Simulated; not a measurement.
# Pt2Si3Zn6, r2SCAN: a self-consistent calculation at fixed positions

Program: an electronic-structure code (development build), plane waves with its own PAW datasets. The cell is a known structure type with other elements put in, then strained and with its atoms displaced. It was generated, and needn't be a real material.

## Input

Lengths are in Å, energies in eV and positions fractional. Keys for the starting density, mixing and convergence are left out.

```yaml
crystal:
  lattice:
    - [7.517239, -0.128615, 0.029359]
    - [-3.870003, 6.232036, 0.042069]
    - [0.01572, 0.035086, 3.966204]
  atoms:
    - { symbol: Pt, position: [0.256611, 0.610461, 0.959531] }
    - { symbol: Pt, position: [0.630537, 0.261736, 0.017599] }
    - { symbol: Si, position: [0.453145, 0.060471, 0.560312] }
    - { symbol: Si, position: [0.586552, 0.588426, 0.529259] }
    - { symbol: Si, position: [0.999414, 0.413507, 0.56738] }
    - { symbol: Zn, position: [0.722878, 0.001597, 0.553276] }
    - { symbol: Zn, position: [0.249395, 0.227073, 0.444725] }
    - { symbol: Zn, position: [0.047633, 0.715368, 0.434116] }
    - { symbol: Zn, position: [0.182001, 0.017833, 0.082687] }
    - { symbol: Zn, position: [0.821952, 0.790012, 0.089532] }
    - { symbol: Zn, position: [0.004729, 0.183893, 0.059045] }
kpoints:
  mp_grid: { grid: [3, 3, 5], shift: [0.5, 0.0, 0.0] }
magnetization:
  spin_polarized: false
scf:
  occupations: { method: fermi_dirac }
  lower_state_search: "off"
hamiltonian:
  pseudopotentials: { kind: paw }
  xc: r2scan
basis:
  ecutwfc: 500
```

## Result

- Free energy: -46939.7929 eV per cell, -4267.2539 eV per atom (its zero depends on the PAW datasets)
- Energy extrapolated to zero smearing: -46939.7225 eV per cell
- Valence electrons: 120
- k-points at the start of the run: 23
- Spin: not polarised

Electrons near each atom are the smooth valence density's integral over a sphere (radii in Å: Pt 1.40, Si 1.40, Zn 1.40). The spheres may overlap, only waves up to 11 Å⁻¹ are summed, and the values aren't ionic charges.

| Atom | Electrons |
|---|---|
| Pt 1 | 16.91 |
| Pt 2 | 17.01 |
| Si 3 | 3.63 |
| Si 4 | 3.09 |
| Si 5 | 3.68 |
| Zn 6 | 11.39 |
| Zn 7 | 11.82 |
| Zn 8 | 11.59 |
| Zn 9 | 12.04 |
| Zn 10 | 11.55 |
| Zn 11 | 11.71 |

Long-wave Fourier components of the smooth valence density, as its integral over the cell times exp(-iG·r), in electrons:

| h k l | d, Å | Re | Im |
|---|---|---|---|
| 1 -1 0 | 6.519 | 1.95 | -1.30 |
| 1 0 0 | 6.318 | 14.8 | -7.40 |
| 0 1 0 | 6.164 | 12.2 | -7.60 |
| 0 0 1 | 3.966 | 19.5 | -13.7 |
| 2 -1 0 | 3.757 | 9.23 | -0.20 |
| 1 -2 0 | 3.660 | 14.9 | 0.10 |
| 1 1 0 | 3.553 | 5.30 | 20.8 |
| 1 -1 -1 | 3.392 | 9.59 | 11.8 |
| 1 -1 1 | 3.384 | -13.8 | -11.9 |
| 1 0 1 | 3.384 | -1.91 | -11.9 |
| 0 1 1 | 3.363 | -4.88 | -11.1 |
| 1 0 -1 | 3.334 | 3.81 | 9.27 |
| 0 1 -1 | 3.308 | -2.45 | 1.30 |
| 2 -2 0 | 3.259 | -7.50 | -1.85 |

This state isn't known to be the ground state.
